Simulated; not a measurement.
# NO2, a composed functional: a self-consistent calculation at fixed positions

Program: an electronic-structure code (development build), plane waves with its own PAW datasets. The cell is a known structure type with other elements put in, at an estimated volume. It was generated, and needn't be a real material.

## Input

Lengths are in Å, energies in eV and positions fractional. Keys for the starting density, mixing and convergence are left out.

```yaml
crystal:
  lattice:
    - [0.0, 2.349412, 2.349412]
    - [2.349412, 0.0, 2.349412]
    - [2.349412, 2.349412, 0.0]
  atoms:
    - { symbol: "N", position: [0.0, 0.0, 0.0] }
    - { symbol: O, position: [0.25, 0.25, 0.25] }
    - { symbol: O, position: [0.75, 0.75, 0.75] }
kpoints:
  mp_grid: { grid: [7, 7, 7], shift: [0.0, 0.0, 0.0] }
magnetization:
  spin_polarized: false
scf:
  occupations: { method: fermi_dirac }
  lower_state_search: "off"
hamiltonian:
  pseudopotentials: { kind: paw }
  xc: { exchange: r2scan, correlation: pbesol }
basis:
  ecutwfc: 500
```

## Result

- Free energy: -1511.1848 eV per cell, -503.7283 eV per atom (its zero depends on the PAW datasets)
- Energy extrapolated to zero smearing: -1511.1507 eV per cell
- Valence electrons: 17
- k-points at the start of the run: 20
- Spin: not polarised

Electrons near each atom are the smooth valence density's integral over a sphere (radii in Å: N 1.02, O 0.95). The spheres may overlap, only waves up to 11 Å⁻¹ are summed, and the values aren't ionic charges.

| Atom | Electrons |
|---|---|
| N 1 | 4.07 |
| O 2 | 5.28 |
| O 3 | 5.28 |

Long-wave Fourier components of the smooth valence density, as the integral over the cell of the density times exp(-iG·r), in electrons:

| h k l | d, Å | Re | Im |
|---|---|---|---|
| 0 0 1 | 2.713 | 2.75 | 0.00 |
| 0 1 0 | 2.713 | 2.75 | 0.00 |
| 1 0 0 | 2.713 | 2.75 | 0.00 |
| 1 1 1 | 2.713 | 2.75 | 0.00 |
| 0 1 1 | 2.349 | -4.67 | 0.00 |
| 1 0 1 | 2.349 | -4.67 | 0.00 |
| 1 1 0 | 2.349 | -4.67 | 0.00 |
| 0 1 -1 | 1.661 | 5.55 | 0.00 |
| 1 0 -1 | 1.661 | 5.55 | 0.00 |
| 1 1 2 | 1.661 | 5.55 | 0.00 |
| 1 2 1 | 1.661 | 5.55 | 0.00 |
| 1 -1 0 | 1.661 | 5.55 | 0.00 |
| 2 1 1 | 1.661 | 5.55 | 0.00 |
| 0 1 2 | 1.417 | 0.79 | 0.00 |

This state isn't known to be the ground state.
